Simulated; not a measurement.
# DyS2Rb, PBE: a self-consistent calculation at fixed positions

Program: an electronic-structure code (development build), plane waves with its own PAW datasets. The cell is strained, with displaced atoms. It was generated, and needn't be a real material.

## Input

Lengths are in Å, energies in eV and positions fractional. Keys for the starting density, mixing and convergence are left out.

```yaml
crystal:
  lattice:
    - [2.115269, 3.588549, -0.023983]
    - [-2.095887, 3.577359, -0.026964]
    - [-0.000861, -2.443902, 7.721558]
  atoms:
    - { symbol: Dy, position: [0.496989, 0.490365, 0.499203], spin: 1.73 }
    - { symbol: S, position: [0.216234, 0.235129, 0.689717], spin: 1.73 }
    - { symbol: S, position: [0.773863, 0.760009, 0.313349], spin: 1.73 }
    - { symbol: Rb, position: [0.992013, 0.001687, 0.006404], spin: 1.73 }
kpoints:
  mp_grid: { grid: [5, 5, 3], shift: [0.5, 0.5, 0.5] }
magnetization:
  spin_polarized: true
scf:
  occupations: { method: methfessel_paxton, width: 0.0546 }
  lower_state_search: "off"
hamiltonian:
  pseudopotentials: { kind: paw }
  xc: pbe
basis:
  ecutwfc: 420
```

## Result

- Free energy: -15683.9355 eV per cell, -3920.9839 eV per atom (its zero depends on the PAW datasets)
- Valence electrons: 41
- Spin: collinear
- Total spin moment of the cell: about 5.0 μB

Electrons near each atom are the smooth valence density's integral over a sphere (radii in Å: Dy 1.40, S 1.32, Rb 1.40). The spheres may overlap, only waves up to 11 Å⁻¹ are summed, and the values aren't ionic charges. The spin moments are the program's own, from other spheres that don't overlap.

| Atom | Electrons | Spin moment, μB |
|---|---|---|
| Dy 1 | 17.67 | 4.82 |
| S 2 | 5.33 | 0.05 |
| S 3 | 5.35 | 0.04 |
| Rb 4 | 7.46 | 0.00 |

Long-wave Fourier components of the smooth valence density, as the integral over the cell of the density times exp(-iG·r), in electrons:

| h k l | d, Å | Re | Im |
|---|---|---|---|
| 0 0 1 | 7.704 | -14.6 | -0.35 |
| 0 0 2 | 3.852 | 14.5 | -0.18 |
| 1 0 0 | 3.591 | -7.60 | 0.04 |
| 0 1 0 | 3.574 | -8.29 | -0.89 |
| 1 1 -1 | 3.548 | -7.91 | -0.58 |
| 1 0 -1 | 3.477 | 12.1 | 0.37 |
| 0 1 -1 | 3.465 | 12.2 | 0.75 |
| 1 1 0 | 3.408 | 12.1 | 0.98 |
| 1 0 1 | 3.071 | 21.8 | 0.45 |
| 1 1 -2 | 3.064 | 21.8 | 1.71 |
| 0 1 1 | 3.057 | 21.9 | 0.64 |
| 1 0 -2 | 2.868 | -5.50 | 0.54 |
| 0 1 -2 | 2.863 | -5.04 | -0.24 |
| 1 1 1 | 2.812 | -5.25 | -0.91 |

This state isn't known to be the ground state. An open f shell has many self-consistent states, and a run often ends in a higher one.
